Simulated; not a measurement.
# CoEu, PBE: a self-consistent calculation at fixed positions

Program: an electronic-structure code (development build), plane waves with its own PAW datasets. The cell is a known structure type with other elements put in, then strained and with its atoms displaced. It was generated, and needn't be a real material.

## Input

Lengths are in Å, energies in eV and positions fractional. Keys for the starting density, mixing and convergence are left out.

```yaml
crystal:
  lattice:
    - [3.523227, -0.005605, 0.009802]
    - [-0.005605, 3.577382, -0.01934]
    - [0.009802, -0.01934, 3.457011]
  atoms:
    - { symbol: Co, position: [0.033044, 0.017332, 0.021439] }
    - { symbol: Eu, position: [0.462755, 0.517546, 0.531561] }
kpoints:
  mp_grid: { grid: [5, 5, 5], shift: [0.5, 0.0, 0.0] }
magnetization:
  spin_polarized: false
scf:
  occupations: { method: fermi_dirac }
  lower_state_search: "off"
hamiltonian:
  pseudopotentials: { kind: paw }
  xc: pbe
basis:
  ecutwfc: 420
```

## Result

- Free energy: -13885.7999 eV per cell, -6942.8999 eV per atom (its zero depends on the PAW datasets)
- Energy extrapolated to zero smearing: -13885.3993 eV per cell
- Valence electrons: 34
- k-points at the start of the run: 63
- Spin: not polarised

Electrons near each atom are the smooth valence density's integral over a sphere (radii in Å: Co 1.39, Eu 1.40). The spheres may overlap, only waves up to 11 Å⁻¹ are summed, and the values aren't ionic charges.

| Atom | Electrons |
|---|---|
| Co 1 | 16.34 |
| Eu 2 | 14.81 |

Long-wave Fourier components of the smooth valence density, as its integral over the cell times exp(-iG·r), in electrons:

| h k l | d, Å | Re | Im |
|---|---|---|---|
| 0 1 0 | 3.577 | 2.62 | -0.27 |
| 1 0 0 | 3.523 | 2.66 | -5.38 |
| 0 0 1 | 3.457 | 2.80 | 0.32 |
| 1 -1 0 | 2.514 | 18.8 | 1.57 |
| 1 1 0 | 2.506 | 18.7 | -2.55 |
| 0 1 -1 | 2.500 | 19.2 | 0.99 |
| 1 0 1 | 2.474 | 18.4 | -3.50 |
| 0 1 1 | 2.472 | 18.4 | -5.09 |
| 1 0 -1 | 2.461 | 18.3 | 2.44 |
| 1 -1 1 | 2.045 | 3.38 | -3.14 |
| 1 1 -1 | 2.033 | 3.74 | -3.67 |
| 1 1 1 | 2.026 | 2.65 | -3.75 |
| 1 -1 -1 | 2.022 | 4.45 | -2.77 |
| 0 2 0 | 1.789 | 13.1 | -2.91 |

This state isn't known to be the ground state.
